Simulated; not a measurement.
# Si2S2Zr2, r2SCAN: a self-consistent calculation at fixed positions

Program: an electronic-structure code (development build), plane waves with its own PAW datasets. The cell is strained, with displaced atoms. It was generated, and needn't be a real material.

## Input

Lengths are in Å, energies in eV and positions fractional. Keys for the starting density, mixing and convergence are left out.

```yaml
crystal:
  lattice:
    - [3.548759, 0.034962, 0.094969]
    - [0.034962, 3.679306, 0.003764]
    - [0.215886, 0.008557, 8.039128]
  atoms:
    - { symbol: Si, position: [0.01681, 0.995095, 0.011617] }
    - { symbol: Si, position: [0.477119, 0.462866, 0.008117] }
    - { symbol: S, position: [0.991556, 0.475071, 0.630113] }
    - { symbol: S, position: [0.51226, 0.961579, 0.365442] }
    - { symbol: Zr, position: [0.013714, 0.489021, 0.269484] }
    - { symbol: Zr, position: [0.501183, 0.993307, 0.732385] }
kpoints:
  mp_grid: { grid: [5, 5, 3], shift: [0.0, 0.5, 0.5] }
magnetization:
  spin_polarized: false
scf:
  occupations: { method: cold, width: 0.0179 }
  lower_state_search: "off"
hamiltonian:
  pseudopotentials: { kind: paw }
  xc: r2scan
basis:
  ecutwfc: 500
```

## Result

- Free energy: -11487.5304 eV per cell, -1914.5884 eV per atom (its zero depends on the PAW datasets)
- Energy extrapolated to zero smearing: -11487.5304 eV per cell
- Valence electrons: 44
- k-points at the start of the run: 38
- Spin: not polarised

Electrons near each atom are the smooth valence density's integral over a sphere (radii in Å: Si 1.40, S 1.32, Zr 1.40). The spheres may overlap, only waves up to 11 Å⁻¹ are summed, and the values aren't ionic charges.

| Atom | Electrons |
|---|---|
| Si 1 | 3.60 |
| Si 2 | 3.61 |
| S 3 | 5.49 |
| S 4 | 5.50 |
| Zr 5 | 10.09 |
| Zr 6 | 9.97 |

Long-wave Fourier components of the smooth valence density, as the integral over the cell of the density times exp(-iG·r), in electrons:

| h k l | d, Å | Re | Im |
|---|---|---|---|
| 0 0 1 | 8.030 | -2.92 | -0.51 |
| 0 0 2 | 4.015 | -11.9 | -0.33 |
| 0 1 0 | 3.679 | -0.04 | -0.27 |
| 1 0 0 | 3.544 | 0.01 | -0.55 |
| 0 1 1 | 3.346 | 0.41 | 8.13 |
| 0 1 -1 | 3.343 | 0.00 | -9.02 |
| 1 0 1 | 3.309 | -0.71 | -9.07 |
| 1 0 -1 | 3.180 | 0.44 | 7.60 |
| 1 0 2 | 2.731 | 0.18 | -2.02 |
| 0 1 2 | 2.714 | -0.89 | 1.93 |
| 0 1 -2 | 2.711 | 0.68 | -2.08 |
| 0 0 3 | 2.677 | 7.97 | -0.18 |
| 1 0 -2 | 2.589 | 0.10 | 1.97 |
| 1 1 0 | 2.577 | -12.3 | -0.61 |

This state isn't known to be the ground state.
